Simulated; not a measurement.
# MgN2S2, PBE0: a self-consistent calculation at fixed positions

Program: an electronic-structure code (development build), plane waves with its own PAW datasets. The cell is a known structure type with other elements put in, at an estimated volume. It was generated, and needn't be a real material.

## Input

Lengths are in Å, energies in eV and positions fractional. Keys for the starting density, mixing and convergence are left out.

```yaml
crystal:
  lattice:
    - [3.722204, 3.722204, 0.0]
    - [3.722204, -3.722204, 0.0]
    - [0.0, 0.0, -3.722204]
  atoms:
    - { symbol: Mg, position: [0.0, 0.0, 0.0] }
    - { symbol: "N", position: [0.25, 0.75, 0.0] }
    - { symbol: "N", position: [0.75, 0.25, 0.0] }
    - { symbol: S, position: [0.25, 0.25, 0.5] }
    - { symbol: S, position: [0.75, 0.75, 0.5] }
kpoints:
  mp_grid: { grid: [2, 2, 3], shift: [0, 0, 0] }
magnetization:
  spin_polarized: false
scf:
  occupations: { method: fermi_dirac, width: 0.0501 }
hamiltonian:
  pseudopotentials: { kind: paw }
  xc: pbe0
basis:
  ecutwfc: 420
```

## Result

The hybrid ran on the mesh above. Its free energy and density were then corrected to a 4×4×5 mesh, by adding the change that a PBE run showed between the two meshes.

- Free energy: -4482.1242 eV per cell, -896.4248 eV per atom (its zero depends on the PAW datasets)
- Valence electrons: 32
- k-points at the start of the run: 6
- Spin: not polarised

Electrons near each atom are the smooth valence density's integral over a sphere (radii in Å: Mg 1.40, N 1.02, S 1.32). The spheres may overlap, only waves up to 11 Å⁻¹ are summed, and the values aren't ionic charges.

| Atom | Electrons |
|---|---|
| Mg 1 | 9.99 |
| N 2 | 4.20 |
| N 3 | 4.20 |
| S 4 | 4.81 |
| S 5 | 4.81 |

Long-wave Fourier components of the smooth valence density, as its integral over the cell times exp(-iG·r), in electrons:

| h k l | d, Å | Re | Im |
|---|---|---|---|
| 0 1 0 | 5.264 | 8.53 | 0.00 |
| 1 0 0 | 5.264 | 8.53 | 0.00 |
| 0 0 1 | 3.722 | 8.57 | 0.00 |
| 1 1 0 | 3.722 | 8.75 | 0.00 |
| 1 -1 0 | 3.722 | 7.34 | 0.00 |
| 0 1 1 | 3.039 | 7.08 | 0.00 |
| 0 1 -1 | 3.039 | 7.08 | 0.00 |
| 1 0 1 | 3.039 | 7.08 | 0.00 |
| 1 0 -1 | 3.039 | 7.08 | 0.00 |
| 0 2 0 | 2.632 | -2.71 | 0.00 |
| 1 1 1 | 2.632 | 16.1 | 0.00 |
| 1 1 -1 | 2.632 | 16.1 | 0.00 |
| 1 -1 1 | 2.632 | -2.61 | 0.00 |
| 1 -1 -1 | 2.632 | -2.61 | 0.00 |

A later search on this cell and these settings reached a state 27 meV per atom lower, so the state above isn't the ground state.
